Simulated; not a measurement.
# RbNbO3, a composed functional: a self-consistent calculation at fixed positions

Program: an electronic-structure code (development build), plane waves with its own PAW datasets. The cell matches entry 1568982 of the Crystallography Open Database, at 1.015 times its volume per atom.

## Input

Lengths are in Å, energies in eV and positions fractional. Keys for the starting density, mixing and convergence are left out.

```yaml
crystal:
  lattice:
    - [4.02814, 0.0, 0.0]
    - [0.0, 4.02814, 0.0]
    - [0.0, 0.0, 4.336083]
  atoms:
    - { symbol: Rb, position: [0.0, 0.0, 0.0] }
    - { symbol: Nb, position: [0.5, 0.5, 0.5251], spin: 1.0 }
    - { symbol: O, position: [0.5, 0.5, 0.9509] }
    - { symbol: O, position: [0.5, 0.0, 0.4742] }
    - { symbol: O, position: [0.0, 0.5, 0.4742] }
kpoints:
  mp_grid: { grid: [3, 3, 3], shift: [0, 0, 0] }
magnetization:
  spin_polarized: true
scf:
  occupations: { method: cold, width: 0.0182 }
hamiltonian:
  pseudopotentials: { kind: paw }
  xc: { exchange: pbe, correlation: pbe, exx: { coeff: 0.401 } }
basis:
  ecutwfc: 420
```

## Result

The hybrid ran on the mesh above. Its free energy and density were then corrected to a 5×5×4 mesh, by adding the change that a PBE run showed between the two meshes.

- Free energy: -9532.7015 eV per cell, -1906.5403 eV per atom (its zero depends on the PAW datasets)
- Valence electrons: 40
- k-points at the start of the run: 6
- Spin: collinear, with every site's spin moment under 0.01 μB

Electrons near each atom are the smooth valence density's integral over a sphere (radii in Å: Rb 1.40, Nb 1.40, O 0.95). The spheres may overlap, only waves up to 11 Å⁻¹ are summed, and the values aren't ionic charges.

| Atom | Electrons |
|---|---|
| Rb 1 | 7.55 |
| Nb 2 | 11.68 |
| O 3 | 5.77 |
| O 4 | 5.78 |
| O 5 | 5.78 |

Long-wave Fourier components of the smooth valence density, as the integral over the cell of the density times exp(-iG·r), in electrons:

| h k l | d, Å | Re | Im |
|---|---|---|---|
| 0 0 1 | 4.336 | -8.21 | 1.34 |
| 0 1 0 | 4.028 | -7.89 | 0.00 |
| 1 0 0 | 4.028 | -7.89 | 0.00 |
| 0 1 1 | 2.951 | 6.10 | -2.44 |
| 0 1 -1 | 2.951 | 6.10 | 2.44 |
| 1 0 1 | 2.951 | 6.10 | -2.44 |
| 1 0 -1 | 2.951 | 6.10 | 2.44 |
| 1 1 0 | 2.848 | 5.58 | 0.00 |
| 1 -1 0 | 2.848 | 5.58 | 0.00 |
| 1 1 1 | 2.381 | 9.01 | 3.19 |
| 1 1 -1 | 2.381 | 9.01 | -3.19 |
| 1 -1 1 | 2.381 | 9.01 | 3.19 |
| 1 -1 -1 | 2.381 | 9.01 | -3.19 |
| 0 0 2 | 2.168 | 15.5 | 2.87 |

This state isn't known to be the ground state.
